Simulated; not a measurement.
# Se8Cm4, PBE: a self-consistent calculation at fixed positions

Program: an electronic-structure code (development build), plane waves with its own PAW datasets. The cell is strained, with displaced atoms. It was generated, and needn't be a real material.

## Input

Lengths are in Å, energies in eV and positions fractional. Keys for the starting density, mixing and convergence are left out.

```yaml
crystal:
  lattice:
    - [8.262968, 0.016893, 0.025388]
    - [0.008447, 3.893907, -0.044355]
    - [4.15742, -0.082181, 8.503045]
  atoms:
    - { symbol: Se, position: [0.997065, 0.997735, 0.004288] }
    - { symbol: Se, position: [0.492676, 0.016531, 0.012061] }
    - { symbol: Se, position: [0.264997, 0.508113, 0.987768] }
    - { symbol: Se, position: [0.754852, 0.520025, 0.008591] }
    - { symbol: Se, position: [0.424152, 0.986372, 0.656866] }
    - { symbol: Se, position: [0.932878, 0.976673, 0.632506] }
    - { symbol: Se, position: [0.301767, 0.502708, 0.378623] }
    - { symbol: Se, position: [0.819798, 0.513854, 0.373608] }
    - { symbol: Cm, position: [0.11492, 0.027377, 0.270695] }
    - { symbol: Cm, position: [0.612256, 0.016924, 0.271012] }
    - { symbol: Cm, position: [0.15331, 0.477193, 0.728357] }
    - { symbol: Cm, position: [0.641092, 0.510471, 0.703413] }
kpoints:
  mp_grid: { grid: [3, 5, 2], shift: [0.5, 0.0, 0.0] }
magnetization:
  spin_polarized: false
scf:
  occupations: { method: fermi_dirac }
  lower_state_search: "off"
hamiltonian:
  pseudopotentials: { kind: paw }
  xc: pbe
basis:
  ecutwfc: 420
```

## Result

- Free energy: -108528.3652 eV per cell, -9044.0304 eV per atom (its zero depends on the PAW datasets)
- Energy extrapolated to zero smearing: -108527.1290 eV per cell
- Valence electrons: 200
- k-points at the start of the run: 16
- Spin: not polarised

Electrons near each atom are the smooth valence density's integral over a sphere (radii in Å: Se 1.40, Cm 1.40). The spheres may overlap, only waves up to 11 Å⁻¹ are summed, and the values aren't ionic charges.

| Atom | Electrons |
|---|---|
| Se 1 | 14.98 |
| Se 2 | 14.94 |
| Se 3 | 14.96 |
| Se 4 | 14.95 |
| Se 5 | 15.20 |
| Se 6 | 15.06 |
| Se 7 | 15.09 |
| Se 8 | 15.13 |
| Cm 9 | 15.48 |
| Cm 10 | 15.47 |
| Cm 11 | 15.51 |
| Cm 12 | 15.51 |

Long-wave Fourier components of the smooth valence density, as its integral over the cell times exp(-iG·r), in electrons:

| h k l | d, Å | Re | Im |
|---|---|---|---|
| 0 0 1 | 8.489 | 8.97 | 0.79 |
| 1 0 1 | 7.448 | 1.86 | -3.75 |
| 1 0 0 | 7.412 | -0.14 | -2.65 |
| 1 0 2 | 4.683 | 8.96 | 6.85 |
| 1 0 -1 | 4.656 | -5.37 | 0.42 |
| 0 0 2 | 4.244 | -2.08 | -4.92 |
| 2 0 1 | 4.131 | -0.30 | 1.94 |
| 0 1 0 | 3.893 | -0.19 | 1.03 |
| 2 0 2 | 3.724 | -2.86 | 9.95 |
| 2 0 0 | 3.706 | -5.28 | -4.43 |
| 0 1 -1 | 3.569 | 7.98 | 8.39 |
| 0 1 1 | 3.510 | 0.85 | -10.5 |
| 1 1 0 | 3.466 | -3.94 | 0.56 |
| 1 -1 1 | 3.458 | -3.17 | 1.51 |

This state isn't known to be the ground state.
